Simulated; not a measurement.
# O6Cr2Al2, r2SCAN: a self-consistent calculation at fixed positions

Program: an electronic-structure code (development build), plane waves with its own PAW datasets. The cell is a known structure type with other elements put in, at an estimated volume. It was generated, and needn't be a real material.

## Input

Lengths are in Å, energies in eV and positions fractional. Keys for the starting density, mixing and convergence are left out.

```yaml
crystal:
  lattice:
    - [3.60428615, 3.60428615, 0.0]
    - [0.0, 3.60428615, 3.60428615]
    - [3.60428615, 0.0, 3.60428615]
  atoms:
    - { symbol: O, position: [0.25, 0.75, 0.75] }
    - { symbol: O, position: [0.75, 0.25, 0.25] }
    - { symbol: O, position: [0.25, 0.75, 0.25] }
    - { symbol: O, position: [0.75, 0.25, 0.75] }
    - { symbol: O, position: [0.25, 0.25, 0.75] }
    - { symbol: O, position: [0.75, 0.75, 0.25] }
    - { symbol: Cr, position: [0.25, 0.25, 0.25] }
    - { symbol: Cr, position: [0.75, 0.75, 0.75] }
    - { symbol: Al, position: [0.0, 0.0, 0.0] }
    - { symbol: Al, position: [0.5, 0.5, 0.5] }
kpoints:
  mp_grid: { grid: [4, 4, 4], shift: [0.0, 0.0, 0.0] }
magnetization:
  spin_polarized: true
scf:
  occupations: { method: fermi_dirac, width: 0.0268 }
hamiltonian:
  pseudopotentials: { kind: paw }
  xc: r2scan
basis:
  ecutwfc: 500
```

## Result

- Free energy: -11261.3932 eV per cell, -1126.1393 eV per atom (its zero depends on the PAW datasets)
- Energy extrapolated to zero smearing: -11261.3848 eV per cell
- Valence electrons: 70
- k-points at the start of the run: 8
- Spin: collinear
- Total spin moment of the cell: about 6.0 μB

Electrons near each atom are the smooth valence density's integral over a sphere (radii in Å: O 0.95, Cr 1.40, Al 1.40). The spheres may overlap, only waves up to 11 Å⁻¹ are summed, and the values aren't ionic charges. The spin moments are the program's own, from other spheres that don't overlap.

| Atom | Electrons | Spin moment, μB |
|---|---|---|
| O 1 | 5.80 | -0.24 |
| O 2 | 5.80 | -0.24 |
| O 3 | 5.80 | -0.24 |
| O 4 | 5.80 | -0.24 |
| O 5 | 5.80 | -0.24 |
| O 6 | 5.80 | -0.24 |
| Cr 7 | 12.55 | 3.47 |
| Cr 8 | 12.55 | 3.47 |
| Al 9 | 5.31 | 0.01 |
| Al 10 | 5.31 | 0.01 |

Long-wave Fourier components of the smooth valence density, as its integral over the cell times exp(-iG·r), in electrons:

| h k l | d, Å | Re | Im |
|---|---|---|---|
| 1 1 0 | 3.604 | -8.73 | 0.00 |
| 0 1 1 | 3.604 | -8.73 | 0.00 |
| 1 0 1 | 3.604 | -8.73 | 0.00 |
| 0 1 -1 | 2.549 | 9.00 | 0.00 |
| 1 0 -1 | 2.549 | 9.00 | 0.00 |
| 1 2 1 | 2.549 | 9.00 | 0.00 |
| 1 -1 0 | 2.549 | 9.00 | 0.00 |
| 2 1 1 | 2.549 | 9.00 | 0.00 |
| 1 1 2 | 2.549 | 9.00 | 0.00 |
| 0 2 0 | 2.081 | -33.4 | 0.00 |
| 2 0 0 | 2.081 | -33.4 | 0.00 |
| 2 2 2 | 2.081 | -33.4 | 0.00 |
| 0 0 2 | 2.081 | -33.4 | 0.00 |
| 2 2 0 | 1.802 | 27.3 | 0.00 |

This state isn't known to be the ground state.
